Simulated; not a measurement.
# I2Cd, r2SCAN: a self-consistent calculation at fixed positions

Program: an electronic-structure code (development build), plane waves with its own PAW datasets. The cell is a crystal's, with a point defect. It was generated, and needn't be a real material.

## Input

Lengths are in Å, energies in eV and positions fractional. Keys for the starting density, mixing and convergence are left out.

```yaml
crystal:
  lattice:
    - [2.155654, 3.730966, 0.002836]
    - [-2.145713, 3.725227, -0.00097]
    - [0.006151, 0.001741, 6.928915]
  atoms:
    - { symbol: I, position: [0.962512, 0.046322, 0.011519] }
    - { symbol: Cd, position: [0.309588, 0.350924, 0.236109] }
    - { symbol: I, position: [0.673816, 0.590059, 0.756062] }
kpoints:
  mp_grid: { grid: [5, 5, 3], shift: [0.0, 0.0, 0.0] }
magnetization:
  spin_polarized: false
scf:
  occupations: { method: cold, width: 0.0344 }
  lower_state_search: "off"
hamiltonian:
  pseudopotentials: { kind: paw }
  xc: r2scan
basis:
  ecutwfc: 500
```

## Result

- Free energy: -23322.7732 eV per cell, -7774.2577 eV per atom (its zero depends on the PAW datasets)
- Energy extrapolated to zero smearing: -23322.7732 eV per cell
- Valence electrons: 54
- k-points at the start of the run: 38
- Spin: not polarised

Electrons near each atom are the smooth valence density's integral over a sphere (radii in Å: I 1.40, Cd 1.40). The spheres may overlap, only waves up to 11 Å⁻¹ are summed, and the values aren't ionic charges.

| Atom | Electrons |
|---|---|
| I 1 | 15.13 |
| Cd 2 | 18.59 |
| I 3 | 15.16 |

Long-wave Fourier components of the smooth valence density, as its integral over the cell times exp(-iG·r), in electrons:

| h k l | d, Å | Re | Im |
|---|---|---|---|
| 0 0 1 | 6.929 | 17.2 | -4.06 |
| 1 0 0 | 3.730 | 0.53 | -0.82 |
| 1 1 0 | 3.728 | 2.74 | 0.37 |
| 0 1 0 | 3.721 | -7.76 | -9.15 |
| 0 0 2 | 3.465 | -14.6 | -3.54 |
| 1 0 1 | 3.287 | -12.8 | 1.03 |
| 1 1 1 | 3.284 | 32.8 | 5.79 |
| 1 1 -1 | 3.282 | -12.7 | -5.67 |
| 1 0 -1 | 3.282 | 32.4 | 2.37 |
| 0 1 -1 | 3.280 | 26.7 | -2.30 |
| 0 1 1 | 3.277 | -8.16 | -5.45 |
| 1 0 2 | 2.541 | 14.2 | 4.52 |
| 1 1 2 | 2.538 | 17.8 | -2.08 |
| 0 1 -2 | 2.537 | 24.9 | 2.90 |

This state isn't known to be the ground state.
